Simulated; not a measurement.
# Ba2Ti2O6, r2SCAN: a self-consistent calculation at fixed positions

Program: an electronic-structure code (development build), plane waves with its own PAW datasets. The cell matches entry 9014074 of the Crystallography Open Database, at 0.997 times its volume per atom.

## Input

Lengths are in Å, energies in eV and positions fractional. Keys for the starting density, mixing and convergence are left out.

```yaml
crystal:
  lattice:
    - [4.01009374, 0.01009908, 3.99994472]
    - [0.01011906, 3.99996469, 0.0]
    - [3.98985563, -0.01009908, -3.99994472]
  atoms:
    - { symbol: Ba, position: [0.0, 0.0, 0.0] }
    - { symbol: Ba, position: [0.5, 0.0, 0.5] }
    - { symbol: Ti, position: [0.487, 0.487, 0.0] }
    - { symbol: Ti, position: [0.987, 0.487, 0.5] }
    - { symbol: O, position: [0.26405, 0.5092, 0.24515] }
    - { symbol: O, position: [0.76405, 0.5092, 0.74515] }
    - { symbol: O, position: [0.26405, 0.5092, 0.75485] }
    - { symbol: O, position: [0.76405, 0.5092, 0.25485] }
    - { symbol: O, position: [0.0092, 0.0189, 0.5] }
    - { symbol: O, position: [0.5092, 0.0189, 0.0] }
kpoints:
  mp_grid: { grid: [3, 5, 3], shift: [0.0, 0.5, 0.0] }
magnetization:
  spin_polarized: true
scf:
  occupations: { method: fermi_dirac }
hamiltonian:
  pseudopotentials: { kind: paw }
  xc: r2scan
basis:
  ecutwfc: 500
```

## Result

- Free energy: -20367.6551 eV per cell, -2036.7655 eV per atom (its zero depends on the PAW datasets)
- Energy extrapolated to zero smearing: -20367.6551 eV per cell
- Valence electrons: 80
- k-points at the start of the run: 16
- Spin: collinear, with every site's spin moment under 0.01 μB

Electrons near each atom are the smooth valence density's integral over a sphere (radii in Å: Ba 1.40, Ti 1.40, O 0.95). The spheres may overlap, only waves up to 11 Å⁻¹ are summed, and the values aren't ionic charges.

| Atom | Electrons |
|---|---|
| Ba 1 | 7.44 |
| Ba 2 | 7.44 |
| Ti 3 | 11.89 |
| Ti 4 | 11.89 |
| O 5 | 5.76 |
| O 6 | 5.76 |
| O 7 | 5.76 |
| O 8 | 5.76 |
| O 9 | 5.76 |
| O 10 | 5.76 |

Long-wave Fourier components of the smooth valence density, as its integral over the cell times exp(-iG·r), in electrons:

| h k l | d, Å | Re | Im |
|---|---|---|---|
| 0 1 0 | 4.000 | -17.0 | -1.48 |
| 1 0 -1 | 4.000 | -17.0 | -1.48 |
| 1 0 1 | 4.000 | -17.0 | -1.48 |
| 1 1 1 | 2.832 | 11.0 | 4.38 |
| 1 1 -1 | 2.832 | 11.0 | 4.38 |
| 2 0 0 | 2.832 | 11.0 | 4.38 |
| 1 -1 1 | 2.825 | 11.0 | 0.00 |
| 1 -1 -1 | 2.825 | 11.0 | 0.00 |
| 0 0 2 | 2.825 | 11.0 | 0.00 |
| 2 1 0 | 2.315 | 14.0 | -7.99 |
| 0 1 2 | 2.307 | 14.1 | -2.67 |
| 0 1 -2 | 2.307 | 14.1 | -2.67 |
| 2 -1 0 | 2.307 | 14.1 | -2.67 |
| 0 2 0 | 2.000 | 29.3 | -1.36 |

This state isn't known to be the ground state.
